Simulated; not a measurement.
# BaSm2PtO5, PBE: a self-consistent calculation at fixed positions

Program: an electronic-structure code (development build), plane waves with its own PAW datasets. The cell is a known structure type with other elements put in, then strained and with its atoms displaced. It was generated, and needn't be a real material.

## Input

Lengths are in Å, energies in eV and positions fractional. Keys for the starting density, mixing and convergence are left out.

```yaml
crystal:
  lattice:
    - [0.082812, 6.020418, -0.039008]
    - [3.779219, 0.053651, 0.04036]
    - [1.869725, 3.075412, -5.863103]
  atoms:
    - { symbol: Ba, position: [0.022531, 0.039519, 0.968434] }
    - { symbol: Sm, position: [0.700686, 0.15479, 0.608079] }
    - { symbol: Sm, position: [0.279649, 0.829522, 0.415302] }
    - { symbol: Pt, position: [0.460148, 0.499153, 0.990735] }
    - { symbol: O, position: [0.139409, 0.373461, 0.297778] }
    - { symbol: O, position: [0.629995, 0.431729, 0.243447] }
    - { symbol: O, position: [0.875098, 0.705334, 0.715151] }
    - { symbol: O, position: [0.443237, 0.678159, 0.71153] }
    - { symbol: O, position: [0.490946, 0.075292, 0.997208] }
kpoints:
  mp_grid: { grid: [4, 5, 3], shift: [0.5, 0.0, 0.5] }
magnetization:
  spin_polarized: false
scf:
  occupations: { method: fermi_dirac }
  lower_state_search: "off"
hamiltonian:
  pseudopotentials: { kind: paw }
  xc: pbe
basis:
  ecutwfc: 420
```

## Result

- Free energy: -37792.8620 eV per cell, -4199.2069 eV per atom (its zero depends on the PAW datasets)
- Energy extrapolated to zero smearing: -37792.1660 eV per cell
- Valence electrons: 90
- k-points at the start of the run: 30
- Spin: not polarised

Electrons near each atom are the smooth valence density's integral over a sphere (radii in Å: Ba 1.40, Sm 1.40, Pt 1.40, O 0.95). The spheres may overlap, only waves up to 11 Å⁻¹ are summed, and the values aren't ionic charges.

| Atom | Electrons |
|---|---|
| Ba 1 | 7.39 |
| Sm 2 | 14.05 |
| Sm 3 | 13.83 |
| Pt 4 | 18.44 |
| O 5 | 5.68 |
| O 6 | 5.54 |
| O 7 | 5.69 |
| O 8 | 5.78 |
| O 9 | 6.17 |

Long-wave Fourier components of the smooth valence density, as its integral over the cell times exp(-iG·r), in electrons:

| h k l | d, Å | Re | Im |
|---|---|---|---|
| 0 0 1 | 5.862 | 2.49 | 3.91 |
| 1 0 1 | 5.384 | -24.8 | -4.20 |
| 1 0 0 | 5.325 | -21.1 | -3.50 |
| 0 1 0 | 3.618 | -4.60 | 0.75 |
| 0 1 1 | 3.573 | -15.1 | 0.20 |
| 1 0 2 | 3.298 | 8.59 | -4.44 |
| 1 0 -1 | 3.258 | 2.75 | -0.26 |
| 1 1 1 | 3.241 | -6.88 | 3.39 |
| 1 -1 0 | 3.160 | -2.21 | 1.35 |
| 2 0 1 | 3.009 | 17.5 | 10.7 |
| 0 0 2 | 2.931 | 7.82 | -0.05 |
| 1 1 0 | 2.850 | 19.3 | 2.22 |
| 1 1 2 | 2.823 | 23.0 | 4.24 |
| 1 -1 1 | 2.811 | 17.8 | 0.19 |

This state isn't known to be the ground state.
